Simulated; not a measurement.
# CoV2O5C, r2SCAN +U: a self-consistent calculation at fixed positions

Program: an electronic-structure code (development build), plane waves with its own PAW datasets. The cell is a crystal's, with a point defect. It was generated, and needn't be a real material.

## Input

Lengths are in Å, energies in eV and positions fractional. Keys for the starting density, mixing and convergence are left out.

```yaml
crystal:
  lattice:
    - [0.010855, 3.577686, -0.008534]
    - [4.681714, -1.774522, -0.009517]
    - [2.483277, 0.022523, -6.275197]
  atoms:
    - { symbol: Co, position: [0.982814, 0.98223, 0.003655] }
    - { symbol: V, position: [0.82436, 0.614986, 0.651804] }
    - { symbol: V, position: [0.192254, 0.378139, 0.349882] }
    - { symbol: O, position: [0.662613, 0.316504, 0.889627] }
    - { symbol: O, position: [0.352677, 0.681484, 0.108733] }
    - { symbol: O, position: [0.997434, 0.938522, 0.722369] }
    - { symbol: O, position: [0.04308, 0.05792, 0.286178] }
    - { symbol: C, position: [0.706557, 0.370886, 0.436711] }
    - { symbol: O, position: [0.309481, 0.62239, 0.561072] }
kpoints:
  mp_grid: { grid: [5, 4, 3], shift: [0.0, 0.0, 0.5] }
magnetization:
  spin_polarized: false
scf:
  occupations: { method: fermi_dirac, width: 0.0131 }
  lower_state_search: "off"
hamiltonian:
  pseudopotentials: { kind: paw }
  xc: r2scan
  hubbard:
    projectors: all-electron-ortho-atomic
    sites:
      - { species: Co, l: d, u_eff: 4.65 }
      - { species: V, l: d, u_eff: 1.6 }
basis:
  ecutwfc: 500
```

## Result

- Free energy: -14051.5516 eV per cell, -1561.2835 eV per atom (its zero depends on the PAW datasets)
- Energy extrapolated to zero smearing: -14051.5501 eV per cell
- Valence electrons: 77
- k-points at the start of the run: 31
- Spin: not polarised

Electrons near each atom are the smooth valence density's integral over a sphere (radii in Å: Co 1.39, V 1.40, O 0.95, C 1.06). The spheres may overlap, only waves up to 11 Å⁻¹ are summed, and the values aren't ionic charges.

| Atom | Electrons |
|---|---|
| Co 1 | 16.10 |
| V 2 | 13.91 |
| V 3 | 14.11 |
| O 4 | 5.66 |
| O 5 | 5.67 |
| O 6 | 5.68 |
| O 7 | 5.71 |
| C 8 | 3.78 |
| O 9 | 5.76 |

Eigenvalues of the Hubbard occupation matrices (for one spin):

- Co 1 3d: 0.23 0.42 0.99 0.99 1.00
- V 2 3d: 0.24 0.27 0.31 0.35 0.42
- V 3 3d: 0.24 0.30 0.33 0.39 0.45

Long-wave Fourier components of the smooth valence density, as its integral over the cell times exp(-iG·r), in electrons:

| h k l | d, Å | Re | Im |
|---|---|---|---|
| 0 0 1 | 6.268 | 0.25 | 0.48 |
| 0 1 1 | 4.426 | 12.0 | -0.46 |
| 0 1 0 | 4.353 | -1.01 | 2.69 |
| 1 0 0 | 3.314 | 21.3 | -1.86 |
| 1 -1 0 | 3.305 | 19.5 | 0.75 |
| 0 1 2 | 3.158 | 28.2 | 3.54 |
| 0 0 2 | 3.134 | 5.49 | -1.35 |
| 1 0 1 | 3.123 | -10.9 | 4.30 |
| 1 -1 -1 | 3.103 | -10.5 | 0.45 |
| 0 1 -1 | 3.080 | 28.6 | 1.49 |
| 1 -1 1 | 2.772 | 22.6 | -3.26 |
| 1 0 -1 | 2.768 | 19.6 | 3.31 |
| 1 0 2 | 2.463 | 2.84 | 0.79 |
| 1 -1 -2 | 2.446 | 3.60 | 1.86 |

This state isn't known to be the ground state.
